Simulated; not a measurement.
# SnTe, HSE06 with spin-orbit coupling: a self-consistent calculation at fixed positions

Program: an electronic-structure code (development build), plane waves with its own PAW datasets. The cell is strained, with displaced atoms. It was generated, and needn't be a real material.

## Input

Lengths are in Å, energies in eV and positions fractional. Keys for the starting density, mixing and convergence are left out.

```yaml
crystal:
  lattice:
    - [0.086364, 3.099874, 3.220195]
    - [3.219332, 0.036618, 3.269941]
    - [3.080098, 3.010386, 0.175852]
  atoms:
    - { symbol: Sn, position: [0.97316, 0.019298, 0.035455] }
    - { symbol: Te, position: [0.505944, 0.517954, 0.504775] }
kpoints:
  mp_grid: { grid: [3, 3, 3], shift: [0, 0, 0] }
magnetization:
  noncollinear: true
  spin_orbit: true
scf:
  occupations: { method: fermi_dirac }
hamiltonian:
  pseudopotentials: { kind: paw_fr }
  xc: hse06
basis:
  ecutwfc: 420
```

## Result

The hybrid ran on the mesh above. Its free energy and density were then corrected to a 5×5×5 mesh, by adding the change that a PBE run showed between the two meshes.

- Free energy: -13009.0073 eV per cell, -6504.5036 eV per atom (its zero depends on the PAW datasets)
- Valence electrons: 30
- k-points at the start of the run: 14
- Spin: spinor wavefunctions, with every site's spin moment under 0.01 μB

Electrons near each atom are the smooth valence density's integral over a sphere (radii in Å: Sn 1.40, Te 1.40). The spheres may overlap, only waves up to 11 Å⁻¹ are summed, and the values aren't ionic charges.

| Atom | Electrons |
|---|---|
| Sn 1 | 12.08 |
| Te 2 | 14.14 |

Long-wave Fourier components of the smooth valence density, as its integral over the cell times exp(-iG·r), in electrons:

| h k l | d, Å | Re | Im |
|---|---|---|---|
| 1 1 1 | 3.688 | -1.53 | 0.32 |
| 0 1 0 | 3.632 | -1.54 | 0.10 |
| 1 0 0 | 3.561 | -1.63 | 1.94 |
| 0 0 1 | 3.424 | -1.69 | -1.67 |
| 1 1 0 | 3.149 | 18.1 | -1.08 |
| 0 1 1 | 3.100 | 17.4 | -4.16 |
| 1 0 1 | 3.034 | 17.6 | -1.08 |
| 1 2 1 | 2.294 | 12.7 | -3.87 |
| 2 1 1 | 2.232 | 12.7 | -1.53 |
| 1 -1 0 | 2.190 | 12.3 | 2.18 |
| 1 1 2 | 2.148 | 11.7 | -3.58 |
| 0 1 -1 | 2.141 | 12.2 | 0.04 |
| 1 0 -1 | 2.133 | 11.8 | 2.12 |
| 2 2 1 | 1.948 | -0.40 | 1.18 |

This state isn't known to be the ground state.
